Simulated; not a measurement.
# Br4O4Sc4, PBE: a self-consistent calculation at fixed positions

Program: an electronic-structure code (development build), plane waves with its own PAW datasets. The cell is a slab in vacuum. It was generated, and needn't be a real material.

## Input

Lengths are in Å, energies in eV and positions fractional. Keys for the starting density, mixing and convergence are left out.

```yaml
crystal:
  lattice:
    - [3.947918, 0.0, 0.0]
    - [0.260631, 9.058298, 0.0]
    - [0.0, 0.0, 20.4533995]
  atoms:
    - { symbol: Br, position: [0.213506, 0.190255, 0.46677171] }
    - { symbol: Br, position: [0.232543, 0.178846, 0.6270313] }
    - { symbol: Br, position: [0.772371, 0.864273, 0.37005155] }
    - { symbol: Br, position: [0.747178, 0.848659, 0.54643671] }
    - { symbol: O, position: [0.775962, 0.464684, 0.36978923] }
    - { symbol: O, position: [0.758779, 0.464668, 0.54029571] }
    - { symbol: O, position: [0.261288, 0.55197, 0.46029707] }
    - { symbol: O, position: [0.191592, 0.561639, 0.62499698] }
    - { symbol: Sc, position: [0.290607, 0.403992, 0.37766103] }
    - { symbol: Sc, position: [0.257834, 0.419488, 0.53556851] }
    - { symbol: Sc, position: [0.705565, 0.588827, 0.4736735] }
    - { symbol: Sc, position: [0.716819, 0.6198, 0.63021077] }
kpoints:
  mp_grid: { grid: [5, 2, 1], shift: [0.0, 0.0, 0.0] }
magnetization:
  spin_polarized: false
scf:
  occupations: { method: fermi_dirac }
hamiltonian:
  pseudopotentials: { kind: paw }
  xc: pbe
basis:
  ecutwfc: 420
```

## Result

- Free energy: -21961.3347 eV per cell, -1830.1112 eV per atom (its zero depends on the PAW datasets)
- Energy extrapolated to zero smearing: -21961.2865 eV per cell
- Valence electrons: 96
- k-points at the start of the run: 6
- Spin: not polarised

Electrons near each atom are the smooth valence density's integral over a sphere (radii in Å: Br 1.40, O 0.95, Sc 1.40). The spheres may overlap, only waves up to 11 Å⁻¹ are summed, and the values aren't ionic charges.

| Atom | Electrons |
|---|---|
| Br 1 | 6.10 |
| Br 2 | 6.02 |
| Br 3 | 5.95 |
| Br 4 | 6.02 |
| O 5 | 5.63 |
| O 6 | 5.88 |
| O 7 | 5.85 |
| O 8 | 5.67 |
| Sc 9 | 9.68 |
| Sc 10 | 10.24 |
| Sc 11 | 10.71 |
| Sc 12 | 9.69 |

Long-wave Fourier components of the smooth valence density, as the integral over the cell of the density times exp(-iG·r), in electrons:

| h k l | d, Å | Re | Im |
|---|---|---|---|
| 0 0 1 | 20.453 | -79.1 | 1.29 |
| 0 0 2 | 10.227 | 39.5 | -2.11 |
| 0 1 0 | 9.058 | -41.9 | 1.42 |
| 0 1 1 | 8.282 | 32.3 | -1.22 |
| 0 1 -1 | 8.282 | 38.6 | -0.41 |
| 0 0 3 | 6.818 | -1.49 | 2.24 |
| 0 1 2 | 6.781 | -15.1 | -0.22 |
| 0 1 -2 | 6.781 | -24.6 | -0.79 |
| 0 1 3 | 5.447 | 0.41 | 1.71 |
| 0 1 -3 | 5.447 | 7.32 | 1.21 |
| 0 0 4 | 5.113 | -15.3 | -1.83 |
| 0 2 0 | 4.529 | 20.4 | -0.99 |
| 0 1 4 | 4.453 | 3.53 | -1.88 |
| 0 1 -4 | 4.453 | 5.07 | -0.69 |

This state isn't known to be the ground state.
